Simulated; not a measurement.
# Au2Yb2Sb2, PBE: a self-consistent calculation at fixed positions

Program: an electronic-structure code (development build), plane waves with its own PAW datasets. The cell matches entry 1510288 of the Crystallography Open Database, at 0.973 times its volume per atom.

## Input

Lengths are in Å, energies in eV and positions fractional. Keys for the starting density, mixing and convergence are left out.

```yaml
crystal:
  lattice:
    - [4.595038, 0.0, 0.0]
    - [-2.297519, 3.979424, 0.0]
    - [0.0, 0.0, 7.658298]
  atoms:
    - { symbol: Au, position: [0.3333, 0.6667, 0.0462] }
    - { symbol: Au, position: [0.6666, 0.3333, 0.5462] }
    - { symbol: Yb, position: [0.0, 0.0, 0.25] }
    - { symbol: Yb, position: [0.0, 0.0, 0.75] }
    - { symbol: Sb, position: [0.3333, 0.6667, 0.4733] }
    - { symbol: Sb, position: [0.6666, 0.3333, 0.9733] }
kpoints:
  mp_grid: { grid: [5, 5, 3], shift: [0.0, 0.0, 0.0] }
magnetization:
  spin_polarized: false
scf:
  occupations: { method: fermi_dirac }
  lower_state_search: "off"
hamiltonian:
  pseudopotentials: { kind: paw }
  xc: pbe
basis:
  ecutwfc: 420
```

## Result

- Free energy: -66862.2164 eV per cell, -11143.7027 eV per atom (its zero depends on the PAW datasets)
- Energy extrapolated to zero smearing: -66862.1455 eV per cell
- Valence electrons: 116
- k-points at the start of the run: 24
- Spin: not polarised

Electrons near each atom are the smooth valence density's integral over a sphere (radii in Å: Au 1.40, Yb 1.40, Sb 1.40). The spheres may overlap, only waves up to 11 Å⁻¹ are summed, and the values aren't ionic charges.

| Atom | Electrons |
|---|---|
| Au 1 | 17.98 |
| Au 2 | 17.98 |
| Yb 3 | 22.07 |
| Yb 4 | 22.07 |
| Sb 5 | 13.28 |
| Sb 6 | 13.28 |

Long-wave Fourier components of the smooth valence density, as its integral over the cell times exp(-iG·r), in electrons:

| h k l | d, Å | Re | Im |
|---|---|---|---|
| 0 1 0 | 3.979 | 12.6 | 0.00 |
| 1 0 0 | 3.979 | 12.6 | -0.01 |
| 1 -1 0 | 3.979 | 12.6 | -0.01 |
| 0 0 2 | 3.829 | 6.10 | -8.36 |
| 0 1 1 | 3.531 | 9.53 | 4.89 |
| 0 1 -1 | 3.531 | -9.53 | 4.89 |
| 1 0 1 | 3.531 | -9.53 | -4.90 |
| 1 0 -1 | 3.531 | 9.53 | -4.89 |
| 1 -1 1 | 3.531 | 9.53 | 4.90 |
| 1 -1 -1 | 3.531 | -9.53 | 4.89 |
| 0 1 2 | 2.759 | -48.0 | 3.17 |
| 0 1 -2 | 2.759 | -48.0 | -3.17 |
| 1 0 2 | 2.759 | -48.1 | 3.16 |
| 1 0 -2 | 2.759 | -48.1 | -3.18 |

This state isn't known to be the ground state.
